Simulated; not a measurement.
# Tl2Cd2Ba, PBE: a self-consistent calculation at fixed positions

Program: an electronic-structure code (development build), plane waves with its own PAW datasets. The cell is a known structure type with other elements put in, at an estimated volume. It was generated, and needn't be a real material.

## Input

Lengths are in Å, energies in eV and positions fractional. Keys for the starting density, mixing and convergence are left out.

```yaml
crystal:
  lattice:
    - [0.0, 4.977277, 0.0]
    - [4.977277, 0.0, 0.0]
    - [2.488639, 2.488639, -6.08594]
  atoms:
    - { symbol: Tl, position: [0.38734, 0.38734, 0.22532] }
    - { symbol: Tl, position: [0.61266, 0.61266, 0.77468] }
    - { symbol: Cd, position: [0.75, 0.25, 0.5] }
    - { symbol: Cd, position: [0.25, 0.75, 0.5] }
    - { symbol: Ba, position: [0.0, 0.0, 0.0] }
kpoints:
  mp_grid: { grid: [4, 4, 3], shift: [0.5, 0.5, 0.0] }
magnetization:
  spin_polarized: false
scf:
  occupations: { method: fermi_dirac }
  lower_state_search: "off"
hamiltonian:
  pseudopotentials: { kind: paw }
  xc: pbe
basis:
  ecutwfc: 420
```

## Result

- Free energy: -45347.9627 eV per cell, -9069.5925 eV per atom (its zero depends on the PAW datasets)
- Energy extrapolated to zero smearing: -45347.9219 eV per cell
- Valence electrons: 76
- k-points at the start of the run: 16
- Spin: not polarised

Electrons near each atom are the smooth valence density's integral over a sphere (radii in Å: Tl 1.40, Cd 1.40, Ba 1.40). The spheres may overlap, only waves up to 11 Å⁻¹ are summed, and the values aren't ionic charges.

| Atom | Electrons |
|---|---|
| Tl 1 | 11.40 |
| Tl 2 | 11.40 |
| Cd 3 | 18.70 |
| Cd 4 | 18.70 |
| Ba 5 | 7.34 |

Long-wave Fourier components of the smooth valence density, as its integral over the cell times exp(-iG·r), in electrons:

| h k l | d, Å | Re | Im |
|---|---|---|---|
| 0 0 1 | 6.086 | -25.1 | 0.00 |
| 0 1 0 | 4.607 | -8.85 | 0.00 |
| 0 1 1 | 4.607 | -8.85 | 0.00 |
| 1 0 0 | 4.607 | -8.85 | 0.00 |
| 1 0 1 | 4.607 | -8.85 | 0.00 |
| 1 -1 0 | 3.519 | -9.19 | 0.00 |
| 1 1 1 | 3.519 | -9.19 | 0.00 |
| 0 1 2 | 3.145 | 11.3 | 0.00 |
| 1 0 2 | 3.145 | 11.3 | 0.00 |
| 0 1 -1 | 3.145 | 11.3 | 0.00 |
| 1 0 -1 | 3.145 | 11.3 | 0.00 |
| 1 1 0 | 3.047 | 32.8 | 0.00 |
| 1 1 2 | 3.047 | 32.8 | 0.00 |
| 1 -1 1 | 3.047 | 32.8 | 0.00 |

This state isn't known to be the ground state.
